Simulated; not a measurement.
# Cl4Se4FSi, BLYP: a self-consistent calculation at fixed positions

Program: an electronic-structure code (development build), plane waves with its own PAW datasets. The cell is a crystal's, with a point defect. It was generated, and needn't be a real material.

## Input

Lengths are in Å, energies in eV and positions fractional. Keys for the starting density, mixing and convergence are left out.

```yaml
crystal:
  lattice:
    - [6.24507, -0.041029, -0.00071]
    - [-3.15523, 5.74476, -0.007375]
    - [-2.612067, 1.797865, 6.507604]
  atoms:
    - { symbol: Cl, position: [0.572123, 0.344075, 0.223269] }
    - { symbol: Cl, position: [0.417522, 0.63158, 0.792507] }
    - { symbol: Se, position: [0.922457, 0.109934, 0.663254] }
    - { symbol: Se, position: [0.094085, 0.899101, 0.334747] }
    - { symbol: Cl, position: [0.157854, 0.505065, 0.224345] }
    - { symbol: Cl, position: [0.830478, 0.476844, 0.78943] }
    - { symbol: Se, position: [0.264124, 0.05726, 0.848836] }
    - { symbol: Se, position: [0.736441, 0.954749, 0.138306] }
    - { symbol: F, position: [0.121213, 0.246391, 0.001055] }
    - { symbol: Si, position: [0.859518, 0.742313, 0.989778] }
kpoints:
  mp_grid: { grid: [4, 3, 3], shift: [0.5, 0.0, 0.5] }
magnetization:
  spin_polarized: false
scf:
  occupations: { method: fermi_dirac, width: 0.0129 }
  lower_state_search: "off"
hamiltonian:
  pseudopotentials: { kind: paw }
  xc: blyp
basis:
  ecutwfc: 420
```

## Result

- Free energy: -27703.9103 eV per cell, -2770.3910 eV per atom (its zero depends on the PAW datasets)
- Energy extrapolated to zero smearing: -27703.9061 eV per cell
- Valence electrons: 103
- k-points at the start of the run: 18
- Spin: not polarised

Electrons near each atom are the smooth valence density's integral over a sphere (radii in Å: Cl 1.28, Se 1.40, F 0.96, Si 1.40). The spheres may overlap, only waves up to 11 Å⁻¹ are summed, and the values aren't ionic charges.

| Atom | Electrons |
|---|---|
| Cl 1 | 6.10 |
| Cl 2 | 6.11 |
| Se 3 | 14.91 |
| Se 4 | 14.77 |
| Cl 5 | 6.06 |
| Cl 6 | 6.10 |
| Se 7 | 14.92 |
| Se 8 | 14.82 |
| F 9 | 6.62 |
| Si 10 | 2.99 |

Long-wave Fourier components of the smooth valence density, as its integral over the cell times exp(-iG·r), in electrons:

| h k l | d, Å | Re | Im |
|---|---|---|---|
| 0 0 1 | 6.510 | 17.5 | 0.50 |
| 0 1 0 | 5.523 | 29.7 | -6.79 |
| 1 0 0 | 5.327 | 23.4 | -3.94 |
| 1 -1 -1 | 5.180 | 6.97 | 2.31 |
| 1 -1 0 | 4.960 | 17.9 | 3.09 |
| 0 1 1 | 4.893 | 14.5 | -4.44 |
| 1 0 -1 | 4.639 | -12.9 | -1.66 |
| 0 1 -1 | 3.753 | -11.1 | -3.89 |
| 1 0 1 | 3.748 | -2.52 | -1.35 |
| 1 -1 -2 | 3.512 | -37.8 | 5.42 |
| 1 -1 1 | 3.311 | 1.21 | 5.76 |
| 1 -2 -1 | 3.268 | 11.7 | 3.08 |
| 0 0 2 | 3.255 | -23.6 | 0.81 |
| 1 1 0 | 3.238 | 12.5 | -4.51 |

This state isn't known to be the ground state.
